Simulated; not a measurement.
# Bi2O4ILa, a composed functional: a self-consistent calculation at fixed positions

Program: an electronic-structure code (development build), plane waves with its own PAW datasets. The cell is a known structure type with other elements put in, at an estimated volume, with no exact symmetry. It was generated, and needn't be a real material.

## Input

Lengths are in Å, energies in eV and positions fractional. Keys for the starting density, mixing and convergence are left out.

```yaml
crystal:
  lattice:
    - [3.86321605, 0.03707346, 0.00058469]
    - [0.03707346, 3.81809266, -0.02270886]
    - [0.00142308, -0.05533073, 9.4227277]
  atoms:
    - { symbol: Bi, position: [0.500474, 0.516797, 0.73889] }
    - { symbol: Bi, position: [0.505695, 0.501003, 0.27244] }
    - { symbol: O, position: [0.506455, 0.997892, 0.85213] }
    - { symbol: O, position: [9.9e-05, 0.49663, 0.852234] }
    - { symbol: O, position: [0.483158, 0.003426, 0.133114] }
    - { symbol: O, position: [0.988192, 0.500145, 0.143129] }
    - { symbol: I, position: [0.003314, 0.999714, 0.503363] }
    - { symbol: La, position: [0.994853, 0.004708, 0.005397] }
kpoints:
  mp_grid: { grid: [5, 5, 2], shift: [0.0, 0.5, 0.5] }
magnetization:
  spin_polarized: false
scf:
  occupations: { method: fermi_dirac }
  lower_state_search: "off"
hamiltonian:
  pseudopotentials: { kind: paw }
  xc: { exchange: { pbe: 0.49, rpw86: 0.51 }, correlation: lyp }
basis:
  ecutwfc: 420
```

## Result

- Free energy: -40945.4018 eV per cell, -5118.1752 eV per atom (its zero depends on the PAW datasets)
- Energy extrapolated to zero smearing: -40945.4018 eV per cell
- Valence electrons: 82
- k-points at the start of the run: 25
- Spin: not polarised

Electrons near each atom are the smooth valence density's integral over a sphere (radii in Å: Bi 1.40, O 0.95, I 1.40, La 1.40). The spheres may overlap, only waves up to 11 Å⁻¹ are summed, and the values aren't ionic charges.

| Atom | Electrons |
|---|---|
| Bi 1 | 12.85 |
| Bi 2 | 12.68 |
| O 3 | 5.78 |
| O 4 | 5.77 |
| O 5 | 5.76 |
| O 6 | 5.76 |
| I 7 | 15.20 |
| La 8 | 8.57 |

Long-wave Fourier components of the smooth valence density, as the integral over the cell of the density times exp(-iG·r), in electrons:

| h k l | d, Å | Re | Im |
|---|---|---|---|
| 0 0 1 | 9.422 | 5.50 | 0.59 |
| 0 0 2 | 4.711 | -5.86 | 0.20 |
| 1 0 0 | 3.863 | -1.31 | 0.35 |
| 0 1 0 | 3.817 | -1.29 | 0.78 |
| 1 0 1 | 3.575 | -4.36 | 0.12 |
| 1 0 -1 | 3.573 | -4.44 | 0.62 |
| 0 1 -1 | 3.553 | -3.01 | -0.58 |
| 0 1 1 | 3.524 | -4.87 | -0.10 |
| 0 0 3 | 3.141 | -17.8 | -1.89 |
| 1 0 2 | 2.988 | 28.5 | -2.08 |
| 1 0 -2 | 2.986 | 29.2 | 1.22 |
| 0 1 -2 | 2.983 | 29.9 | 0.91 |
| 0 1 2 | 2.949 | 29.6 | -2.72 |
| 1 1 0 | 2.742 | 9.84 | -1.87 |

This state isn't known to be the ground state.
